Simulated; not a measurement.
# Li2P2H4O4, PBE: a self-consistent calculation at fixed positions

Program: an electronic-structure code (development build), plane waves with its own PAW datasets. The cell matches entry 2014097 of the Crystallography Open Database, at 1.011 times its volume per atom.

## Input

Lengths are in Å, energies in eV and positions fractional. Keys for the starting density, mixing and convergence are left out.

```yaml
crystal:
  lattice:
    - [0.0, 5.32996, 0.0]
    - [4.694814, -2.66498, 0.0]
    - [2.057505, 0.0, -6.236285]
  atoms:
    - { symbol: Li, position: [0.2503, 0.0, 0.0] }
    - { symbol: Li, position: [0.7497, 0.0, 0.0] }
    - { symbol: P, position: [0.80832, 0.61664, 0.73192] }
    - { symbol: P, position: [0.19168, 0.38336, 0.26808] }
    - { symbol: H, position: [0.663, 0.692, 0.581] }
    - { symbol: H, position: [0.971, 0.308, 0.419] }
    - { symbol: H, position: [0.337, 0.308, 0.419] }
    - { symbol: H, position: [0.029, 0.692, 0.581] }
    - { symbol: O, position: [0.9156, 0.8312, 0.8565] }
    - { symbol: O, position: [0.0844, 0.1688, 0.1435] }
    - { symbol: O, position: [0.6438, 0.2876, 0.8444] }
    - { symbol: O, position: [0.3562, 0.7124, 0.1556] }
kpoints:
  mp_grid: { grid: [4, 4, 3], shift: [0.0, 0.5, 0.0] }
magnetization:
  spin_polarized: false
scf:
  occupations: { method: fermi_dirac }
  lower_state_search: "off"
hamiltonian:
  pseudopotentials: { kind: paw }
  xc: pbe
basis:
  ecutwfc: 420
```

## Result

- Free energy: -4260.1840 eV per cell, -355.0153 eV per atom (its zero depends on the PAW datasets)
- Energy extrapolated to zero smearing: -4260.1840 eV per cell
- Valence electrons: 44
- k-points at the start of the run: 16
- Spin: not polarised

Electrons near each atom are the smooth valence density's integral over a sphere (radii in Å: Li 1.40, P 1.39, H 0.66, O 0.95). The spheres may overlap, only waves up to 11 Å⁻¹ are summed, and the values aren't ionic charges.

| Atom | Electrons |
|---|---|
| Li 1 | 3.66 |
| Li 2 | 3.66 |
| P 3 | 8.26 |
| P 4 | 8.26 |
| H 5 | 0.83 |
| H 6 | 0.83 |
| H 7 | 0.83 |
| H 8 | 0.83 |
| O 9 | 5.94 |
| O 10 | 5.94 |
| O 11 | 5.94 |
| O 12 | 5.94 |

Long-wave Fourier components of the smooth valence density, as the integral over the cell of the density times exp(-iG·r), in electrons:

| h k l | d, Å | Re | Im |
|---|---|---|---|
| 0 0 1 | 6.236 | 14.5 | 0.00 |
| 1 0 0 | 4.575 | 5.58 | 0.00 |
| 1 -1 0 | 4.575 | 5.58 | 0.00 |
| 0 1 0 | 4.458 | 1.78 | 0.00 |
| 0 1 1 | 4.324 | 3.89 | 0.00 |
| 1 0 1 | 4.009 | -15.2 | 0.00 |
| 1 -1 -1 | 4.009 | -15.2 | 0.00 |
| 1 0 -1 | 3.435 | 15.7 | 0.00 |
| 1 -1 1 | 3.435 | 15.7 | 0.00 |
| 0 1 -1 | 3.185 | 9.41 | 0.00 |
| 0 0 2 | 3.118 | -3.69 | 0.00 |
| 0 1 2 | 3.042 | 8.74 | 0.00 |
| 1 0 2 | 2.794 | -9.36 | 0.00 |
| 1 -1 -2 | 2.794 | -9.36 | 0.00 |

This state isn't known to be the ground state.
